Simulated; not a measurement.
# K4ZnAs2, PBE: a self-consistent calculation at fixed positions

Program: an electronic-structure code (development build), plane waves with its own PAW datasets. The cell matches entry 8102969 of the Crystallography Open Database, at 0.997 times its volume per atom.

## Input

Lengths are in Å, energies in eV and positions fractional. Keys for the starting density, mixing and convergence are left out.

```yaml
crystal:
  lattice:
    - [5.74737, 0.0, 0.0]
    - [2.873285, 4.97806, 0.0]
    - [2.873555, 1.659353, 8.946721]
  atoms:
    - { symbol: K, position: [0.7912, 0.7912, 0.6264] }
    - { symbol: K, position: [0.2088, 0.2088, 0.3736] }
    - { symbol: K, position: [0.61521, 0.61521, 0.15437] }
    - { symbol: K, position: [0.38479, 0.38479, 0.84563] }
    - { symbol: Zn, position: [0.0, 0.0, 0.0] }
    - { symbol: As, position: [0.91465, 0.91465, 0.25605] }
    - { symbol: As, position: [0.08535, 0.08535, 0.74395] }
kpoints:
  mp_grid: { grid: [4, 4, 2], shift: [0.0, 0.0, 0.5] }
magnetization:
  spin_polarized: false
scf:
  occupations: { method: fermi_dirac }
  lower_state_search: "off"
hamiltonian:
  pseudopotentials: { kind: paw }
  xc: pbe
basis:
  ecutwfc: 420
```

## Result

- Free energy: -19185.6835 eV per cell, -2740.8119 eV per atom (its zero depends on the PAW datasets)
- Energy extrapolated to zero smearing: -19185.6828 eV per cell
- Valence electrons: 78
- k-points at the start of the run: 16
- Spin: not polarised

Electrons near each atom are the smooth valence density's integral over a sphere (radii in Å: K 1.40, Zn 1.40, As 1.40). The spheres may overlap, only waves up to 11 Å⁻¹ are summed, and the values aren't ionic charges.

| Atom | Electrons |
|---|---|
| K 1 | 7.82 |
| K 2 | 7.82 |
| K 3 | 7.84 |
| K 4 | 7.84 |
| Zn 5 | 11.38 |
| As 6 | 14.03 |
| As 7 | 14.03 |

Long-wave Fourier components of the smooth valence density, as its integral over the cell times exp(-iG·r), in electrons:

| h k l | d, Å | Re | Im |
|---|---|---|---|
| 0 0 1 | 8.947 | 8.11 | 0.00 |
| 0 1 0 | 4.895 | 25.8 | 0.00 |
| 1 0 0 | 4.894 | 25.8 | 0.00 |
| 1 1 1 | 4.894 | 25.8 | 0.00 |
| 0 1 1 | 4.667 | 12.2 | 0.00 |
| 1 0 1 | 4.667 | 12.2 | 0.00 |
| 1 1 0 | 4.667 | 12.2 | 0.00 |
| 0 0 2 | 4.473 | -20.3 | 0.00 |
| 0 1 -1 | 3.998 | -9.09 | 0.00 |
| 1 0 -1 | 3.998 | -9.09 | 0.00 |
| 1 1 2 | 3.998 | -9.09 | 0.00 |
| 0 1 2 | 3.650 | 10.6 | 0.00 |
| 1 0 2 | 3.650 | 10.6 | 0.00 |
| 1 1 -1 | 3.650 | 10.6 | 0.00 |

This state isn't known to be the ground state.
